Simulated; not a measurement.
# B12Co18Hf6, PBE: a self-consistent calculation at fixed positions

Program: an electronic-structure code (development build), plane waves with its own PAW datasets. The cell is a slab in vacuum. It was generated, and needn't be a real material.

## Input

Lengths are in Å, energies in eV and positions fractional. Keys for the starting density, mixing and convergence are left out.

```yaml
crystal:
  lattice:
    - [5.833418, 0.0, 0.0]
    - [2.121938, -4.423606, 0.0]
    - [0.0, 0.0, 31.13071989]
  atoms:
    - { symbol: B, position: [0.523738, 0.217546, 0.29862544] }
    - { symbol: B, position: [0.851658, 0.017566, 0.37815661] }
    - { symbol: B, position: [0.2081, 0.843544, 0.45951412] }
    - { symbol: B, position: [0.587457, 0.602838, 0.53490524] }
    - { symbol: B, position: [0.957593, 0.409884, 0.6221757] }
    - { symbol: B, position: [0.322399, 0.160375, 0.70002216] }
    - { symbol: B, position: [0.725599, 0.599101, 0.27304219] }
    - { symbol: B, position: [0.078483, 0.381843, 0.34952557] }
    - { symbol: B, position: [0.426332, 0.242147, 0.42366229] }
    - { symbol: B, position: [0.796729, 0.045189, 0.51135504] }
    - { symbol: B, position: [0.121896, 0.825741, 0.58887186] }
    - { symbol: B, position: [0.47918, 0.628534, 0.66981066] }
    - { symbol: Co, position: [0.793351, 0.31432, 0.32176761] }
    - { symbol: Co, position: [0.139647, 0.100955, 0.39978156] }
    - { symbol: Co, position: [0.526134, 0.885903, 0.48174222] }
    - { symbol: Co, position: [0.863344, 0.657294, 0.56680502] }
    - { symbol: Co, position: [0.220664, 0.485261, 0.64730192] }
    - { symbol: Co, position: [0.583736, 0.269879, 0.72543258] }
    - { symbol: Co, position: [0.104918, 0.425467, 0.28416426] }
    - { symbol: Co, position: [0.47872, 0.247079, 0.3617675] }
    - { symbol: Co, position: [0.790856, 0.04556, 0.44142784] }
    - { symbol: Co, position: [0.169474, 0.780921, 0.52140357] }
    - { symbol: Co, position: [0.544208, 0.61729, 0.6037393] }
    - { symbol: Co, position: [0.9267, 0.358909, 0.68291232] }
    - { symbol: Co, position: [0.806731, 0.83605, 0.32265585] }
    - { symbol: Co, position: [0.138867, 0.602957, 0.40010763] }
    - { symbol: Co, position: [0.550065, 0.382665, 0.48487287] }
    - { symbol: Co, position: [0.892145, 0.184161, 0.55825767] }
    - { symbol: Co, position: [0.223329, 0.026618, 0.64026198] }
    - { symbol: Co, position: [0.612069, 0.774528, 0.72404009] }
    - { symbol: Hf, position: [0.32184, 0.817814, 0.32523235] }
    - { symbol: Hf, position: [0.698924, 0.580262, 0.40294695] }
    - { symbol: Hf, position: [0.039056, 0.427482, 0.48160324] }
    - { symbol: Hf, position: [0.36507, 0.188769, 0.55657564] }
    - { symbol: Hf, position: [0.718448, 0.966566, 0.64566355] }
    - { symbol: Hf, position: [0.109716, 0.811993, 0.72695781] }
kpoints:
  mp_grid: { grid: [4, 4, 1], shift: [0.0, 0.5, 0.0] }
magnetization:
  spin_polarized: false
scf:
  occupations: { method: fermi_dirac, width: 0.0261 }
  lower_state_search: "off"
hamiltonian:
  pseudopotentials: { kind: paw }
  xc: pbe
efield:
  axis: 3
  dipole_correction: true
basis:
  ecutwfc: 420
```

## Result

- Free energy: -188473.6902 eV per cell, -5235.3803 eV per atom (its zero depends on the PAW datasets)
- Energy extrapolated to zero smearing: -188473.6627 eV per cell
- Valence electrons: 498
- k-points at the start of the run: 8
- Spin: not polarised

Electrons near each atom are the smooth valence density's integral over a sphere (radii in Å: B 1.15, Co 1.39, Hf 1.40). The spheres may overlap, only waves up to 11 Å⁻¹ are summed, and the values aren't ionic charges.

| Atom | Electrons |
|---|---|
| B 1 | 2.83 |
| B 2 | 3.19 |
| B 3 | 2.85 |
| B 4 | 3.07 |
| B 5 | 3.30 |
| B 6 | 2.93 |
| B 7 | 2.60 |
| B 8 | 3.14 |
| B 9 | 3.07 |
| B 10 | 3.39 |
| B 11 | 2.95 |
| B 12 | 2.89 |
| Co 13 | 17.59 |
| Co 14 | 17.46 |
| Co 15 | 17.27 |
| Co 16 | 17.47 |
| Co 17 | 17.44 |
| Co 18 | 16.80 |
| Co 19 | 16.84 |
| Co 20 | 17.67 |
| Co 21 | 17.67 |
| Co 22 | 17.60 |
| Co 23 | 17.25 |
| Co 24 | 17.29 |
| Co 25 | 17.41 |
| Co 26 | 17.53 |
| Co 27 | 17.74 |
| Co 28 | 17.66 |
| Co 29 | 17.67 |
| Co 30 | 16.89 |
| Hf 31 | 23.85 |
| Hf 32 | 24.06 |
| Hf 33 | 24.02 |
| Hf 34 | 23.93 |
| Hf 35 | 23.91 |
| Hf 36 | 23.73 |

Long-wave Fourier components of the smooth valence density, as its integral over the cell times exp(-iG·r), in electrons:

| h k l | d, Å | Re | Im |
|---|---|---|---|
| 0 0 1 | 31.131 | -327 | 23.4 |
| 0 0 2 | 15.565 | 18.6 | 2.67 |
| 0 0 3 | 10.377 | 104 | -31.1 |
| 0 0 4 | 7.783 | -15.4 | 4.74 |
| 0 0 5 | 6.226 | -62.9 | 33.8 |
| 1 0 0 | 5.260 | 10.4 | 9.48 |
| 0 0 6 | 5.189 | 24.9 | -16.4 |
| 1 0 1 | 5.186 | -6.46 | -13.8 |
| 1 0 -1 | 5.186 | -4.90 | 1.58 |
| 1 0 2 | 4.983 | -8.19 | 0.53 |
| 1 0 -2 | 4.983 | 5.02 | -1.83 |
| 1 0 3 | 4.691 | 15.7 | 9.74 |
| 1 0 -3 | 4.691 | -14.5 | -0.68 |
| 1 1 0 | 4.469 | -14.7 | -0.51 |

This state isn't known to be the ground state.
